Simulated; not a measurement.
# Rh3Pa, LDA with spin-orbit coupling: a self-consistent calculation at fixed positions

Program: an electronic-structure code (development build), plane waves with its own PAW datasets. The cell is strained, with displaced atoms. It was generated, and needn't be a real material.

## Input

Lengths are in Å, energies in eV and positions fractional. Keys for the starting density, mixing and convergence are left out.

```yaml
crystal:
  lattice:
    - [4.18408, 0.016552, -0.003416]
    - [0.016552, 3.960351, 0.104134]
    - [-0.003416, 0.104134, 3.942302]
  atoms:
    - { symbol: Rh, position: [0.999401, 0.503563, 0.500366] }
    - { symbol: Rh, position: [0.510636, 0.993811, 0.51067] }
    - { symbol: Rh, position: [0.512558, 0.515856, 0.99229] }
    - { symbol: Pa, position: [0.013995, 0.029237, 0.991897] }
kpoints:
  mp_grid: { grid: [4, 5, 5], shift: [0.0, 0.0, 0.0] }
magnetization:
  noncollinear: true
  spin_orbit: true
scf:
  occupations: { method: fermi_dirac }
hamiltonian:
  pseudopotentials: { kind: paw_fr }
  xc: lda
basis:
  ecutwfc: 420
```

## Result

- Free energy: -32198.6333 eV per cell, -8049.6583 eV per atom (its zero depends on the PAW datasets)
- Energy extrapolated to zero smearing: -32198.5720 eV per cell
- Valence electrons: 64
- k-points at the start of the run: 51
- Spin: spinor wavefunctions, with every site's spin moment under 0.01 μB

Electrons near each atom are the smooth valence density's integral over a sphere (radii in Å: Rh 1.40, Pa 1.40). The spheres may overlap, only waves up to 11 Å⁻¹ are summed, and the values aren't ionic charges.

| Atom | Electrons |
|---|---|
| Rh 1 | 16.51 |
| Rh 2 | 16.44 |
| Rh 3 | 16.44 |
| Pa 4 | 9.97 |

Long-wave Fourier components of the smooth valence density, as its integral over the cell times exp(-iG·r), in electrons:

| h k l | d, Å | Re | Im |
|---|---|---|---|
| 1 0 0 | 4.184 | -5.75 | 1.32 |
| 0 1 0 | 3.956 | -5.93 | 0.77 |
| 0 0 1 | 3.938 | -5.87 | 1.89 |
| 1 1 0 | 2.886 | -6.32 | -2.54 |
| 1 0 -1 | 2.871 | -5.95 | 0.64 |
| 0 1 1 | 2.868 | -6.02 | 0.00 |
| 1 0 1 | 2.865 | -6.08 | -1.22 |
| 1 -1 0 | 2.863 | -5.96 | 1.46 |
| 0 1 -1 | 2.720 | -5.90 | -0.70 |
| 1 1 1 | 2.370 | 27.7 | -2.66 |
| 1 -1 -1 | 2.360 | 27.7 | -0.20 |
| 1 1 -1 | 2.288 | 26.2 | -2.40 |
| 1 -1 1 | 2.273 | 26.1 | -0.28 |
| 2 0 0 | 2.092 | 23.0 | -2.33 |

This state isn't known to be the ground state.
